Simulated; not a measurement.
# Re4Si4, r2SCAN: a self-consistent calculation at fixed positions

Program: an electronic-structure code (development build), plane waves with its own PAW datasets. The cell is strained, with displaced atoms. It was generated, and needn't be a real material.

## Input

Lengths are in Å, energies in eV and positions fractional. Keys for the starting density, mixing and convergence are left out.

```yaml
crystal:
  lattice:
    - [4.940271, -0.004153, 0.090545]
    - [-0.004153, 4.756978, -0.028863]
    - [0.090545, -0.028863, 4.884308]
  atoms:
    - { symbol: Re, position: [0.108372, 0.161858, 0.116301] }
    - { symbol: Re, position: [0.292656, 0.867556, 0.624992] }
    - { symbol: Re, position: [0.605552, 0.348419, 0.857181] }
    - { symbol: Re, position: [0.848307, 0.68658, 0.351715] }
    - { symbol: Si, position: [0.865813, 0.787937, 0.81603] }
    - { symbol: Si, position: [0.636612, 0.187091, 0.295794] }
    - { symbol: Si, position: [0.267522, 0.661325, 0.131793] }
    - { symbol: Si, position: [0.168456, 0.354827, 0.68689] }
kpoints:
  mp_grid: { grid: [4, 4, 4], shift: [0.5, 0.5, 0.5] }
magnetization:
  spin_polarized: false
scf:
  occupations: { method: fermi_dirac }
  lower_state_search: "off"
hamiltonian:
  pseudopotentials: { kind: paw }
  xc: r2scan
basis:
  ecutwfc: 500
```

## Result

- Free energy: -46078.6253 eV per cell, -5759.8282 eV per atom (its zero depends on the PAW datasets)
- Energy extrapolated to zero smearing: -46078.5416 eV per cell
- Valence electrons: 76
- k-points at the start of the run: 32
- Spin: not polarised

Electrons near each atom are the smooth valence density's integral over a sphere (radii in Å: Re 1.40, Si 1.40). The spheres may overlap, only waves up to 11 Å⁻¹ are summed, and the values aren't ionic charges.

| Atom | Electrons |
|---|---|
| Re 1 | 14.01 |
| Re 2 | 13.95 |
| Re 3 | 13.97 |
| Re 4 | 13.97 |
| Si 5 | 4.15 |
| Si 6 | 3.87 |
| Si 7 | 4.06 |
| Si 8 | 4.19 |

Long-wave Fourier components of the smooth valence density, as the integral over the cell of the density times exp(-iG·r), in electrons:

| h k l | d, Å | Re | Im |
|---|---|---|---|
| 1 0 0 | 4.938 | 4.61 | -2.83 |
| 0 0 1 | 4.882 | 1.83 | 0.60 |
| 0 1 0 | 4.757 | 1.43 | 0.19 |
| 1 0 1 | 3.537 | 4.00 | -13.8 |
| 1 -1 0 | 3.428 | 4.41 | -17.6 |
| 0 1 -1 | 3.427 | -4.32 | -18.0 |
| 1 1 0 | 3.423 | 3.43 | -9.04 |
| 1 0 -1 | 3.409 | -4.76 | 14.8 |
| 0 1 1 | 3.387 | -0.17 | -19.1 |
| 1 -1 1 | 2.852 | 12.4 | -7.35 |
| 1 1 1 | 2.825 | 5.40 | 12.7 |
| 1 1 -1 | 2.781 | 6.40 | -13.4 |
| 1 -1 -1 | 2.761 | 2.74 | 14.0 |
| 2 0 0 | 2.469 | -5.62 | -3.59 |

This state isn't known to be the ground state.
